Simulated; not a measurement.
# SrRu2As2, RPBE: a self-consistent calculation at fixed positions

Program: an electronic-structure code (development build), plane waves with its own PAW datasets. The cell is a known structure type with other elements put in, at an estimated volume. It was generated, and needn't be a real material.

## Input

Lengths are in Å, energies in eV and positions fractional. Keys for the starting density, mixing and convergence are left out.

```yaml
crystal:
  lattice:
    - [-2.869408, 2.838133, 0.0]
    - [0.0, 2.838133, 6.325167]
    - [2.869408, 2.838133, 0.0]
  atoms:
    - { symbol: Sr, position: [0.0, 0.0, 0.0] }
    - { symbol: Ru, position: [0.75, 0.5, 0.25] }
    - { symbol: Ru, position: [0.25, 0.5, 0.75] }
    - { symbol: As, position: [0.6388, 0.7224, 0.6388] }
    - { symbol: As, position: [0.3612, 0.2776, 0.3612] }
kpoints:
  mp_grid: { grid: [5, 3, 5], shift: [0.5, 0.5, 0.5] }
magnetization:
  spin_polarized: false
scf:
  occupations: { method: fermi_dirac }
  lower_state_search: "off"
hamiltonian:
  pseudopotentials: { kind: paw }
  xc: rpbe
basis:
  ecutwfc: 420
```

## Result

- Free energy: -25049.9802 eV per cell, -5009.9960 eV per atom (its zero depends on the PAW datasets)
- Energy extrapolated to zero smearing: -25049.9264 eV per cell
- Valence electrons: 72
- k-points at the start of the run: 24
- Spin: not polarised

Electrons near each atom are the smooth valence density's integral over a sphere (radii in Å: Sr 1.40, Ru 1.40, As 1.40). The spheres may overlap, only waves up to 11 Å⁻¹ are summed, and the values aren't ionic charges.

| Atom | Electrons |
|---|---|
| Sr 1 | 8.00 |
| Ru 2 | 15.32 |
| Ru 3 | 15.32 |
| As 4 | 14.44 |
| As 5 | 14.44 |

Long-wave Fourier components of the smooth valence density, as its integral over the cell times exp(-iG·r), in electrons:

| h k l | d, Å | Re | Im |
|---|---|---|---|
| 0 1 0 | 6.325 | -25.1 | 0.00 |
| 1 0 0 | 3.845 | -8.97 | 0.00 |
| 1 1 0 | 3.845 | -8.97 | 0.00 |
| 0 0 1 | 3.845 | -8.97 | 0.00 |
| 0 1 1 | 3.845 | -8.97 | 0.00 |
| 0 2 0 | 3.163 | 5.38 | 0.00 |
| 1 2 0 | 2.916 | 21.4 | 0.00 |
| 1 -1 0 | 2.916 | 21.4 | 0.00 |
| 0 1 -1 | 2.916 | 21.4 | 0.00 |
| 0 2 1 | 2.916 | 21.4 | 0.00 |
| 1 0 -1 | 2.869 | 5.40 | 0.00 |
| 1 1 1 | 2.838 | 5.39 | 0.00 |
| 1 1 -1 | 2.613 | 17.6 | 0.00 |
| 1 -1 -1 | 2.613 | 17.6 | 0.00 |

This state isn't known to be the ground state.
